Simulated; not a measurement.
# Ce4NCl6, PBE: a self-consistent calculation at fixed positions

Program: an electronic-structure code (development build), plane waves with its own PAW datasets. The cell is a crystal's, with a point defect. It was generated, and needn't be a real material.

## Input

Lengths are in Å, energies in eV and positions fractional. Keys for the starting density, mixing and convergence are left out.

```yaml
crystal:
  lattice:
    - [-0.002933, 0.00501, 6.134625]
    - [6.793186, -3.434668, 3.061252]
    - [6.811466, 3.464966, -3.06775]
  atoms:
    - { symbol: Ce, position: [0.172673, 0.878816, 0.269091] }
    - { symbol: Ce, position: [0.825491, 0.077503, 0.737656] }
    - { symbol: Ce, position: [0.340538, 0.273768, 0.904945] }
    - { symbol: Ce, position: [0.632564, 0.764361, 0.063633] }
    - { symbol: "N", position: [0.732095, 0.00734, 0.977697] }
    - { symbol: Cl, position: [0.749501, 0.504728, 0.48307] }
    - { symbol: Cl, position: [0.217007, 0.503883, 0.488908] }
    - { symbol: Cl, position: [0.313422, 0.009772, 0.613581] }
    - { symbol: Cl, position: [0.717657, 0.014625, 0.3798] }
    - { symbol: Cl, position: [0.174902, 0.633264, 0.973208] }
    - { symbol: Cl, position: [0.814827, 0.366891, 0.014612] }
kpoints:
  mp_grid: { grid: [4, 3, 3], shift: [0.5, 0.5, 0.0] }
magnetization:
  spin_polarized: false
scf:
  occupations: { method: fermi_dirac }
  lower_state_search: "off"
hamiltonian:
  pseudopotentials: { kind: paw }
  xc: pbe
basis:
  ecutwfc: 420
```

## Result

- Free energy: -33182.7211 eV per cell, -3016.6110 eV per atom (its zero depends on the PAW datasets)
- Energy extrapolated to zero smearing: -33182.0882 eV per cell
- Valence electrons: 95
- k-points at the start of the run: 18
- Spin: not polarised

Electrons near each atom are the smooth valence density's integral over a sphere (radii in Å: Ce 1.40, N 1.02, Cl 1.28). The spheres may overlap, only waves up to 11 Å⁻¹ are summed, and the values aren't ionic charges.

| Atom | Electrons |
|---|---|
| Ce 1 | 9.37 |
| Ce 2 | 9.42 |
| Ce 3 | 9.39 |
| Ce 4 | 9.42 |
| N 5 | 5.04 |
| Cl 6 | 6.28 |
| Cl 7 | 6.31 |
| Cl 8 | 6.22 |
| Cl 9 | 6.21 |
| Cl 10 | 6.24 |
| Cl 11 | 6.20 |

Long-wave Fourier components of the smooth valence density, as its integral over the cell times exp(-iG·r), in electrons:

| h k l | d, Å | Re | Im |
|---|---|---|---|
| 0 1 1 | 6.802 | 16.8 | 2.32 |
| 0 0 1 | 6.168 | 10.3 | 1.49 |
| 0 1 0 | 6.146 | 11.2 | 1.28 |
| 1 0 -1 | 5.594 | -3.93 | 5.68 |
| 1 1 0 | 5.590 | 1.68 | 7.79 |
| 1 0 0 | 4.590 | -0.25 | 4.09 |
| 1 1 -1 | 4.582 | 2.11 | 6.76 |
| 1 1 1 | 3.809 | -9.05 | 1.27 |
| 1 0 -2 | 3.807 | -8.47 | 3.60 |
| 1 -1 -1 | 3.801 | 6.81 | 3.29 |
| 0 1 2 | 3.798 | -12.4 | -1.29 |
| 1 2 0 | 3.794 | 9.97 | 6.60 |
| 0 2 1 | 3.783 | -11.5 | 5.45 |
| 1 -1 -2 | 3.648 | -1.42 | 3.69 |

This state isn't known to be the ground state.
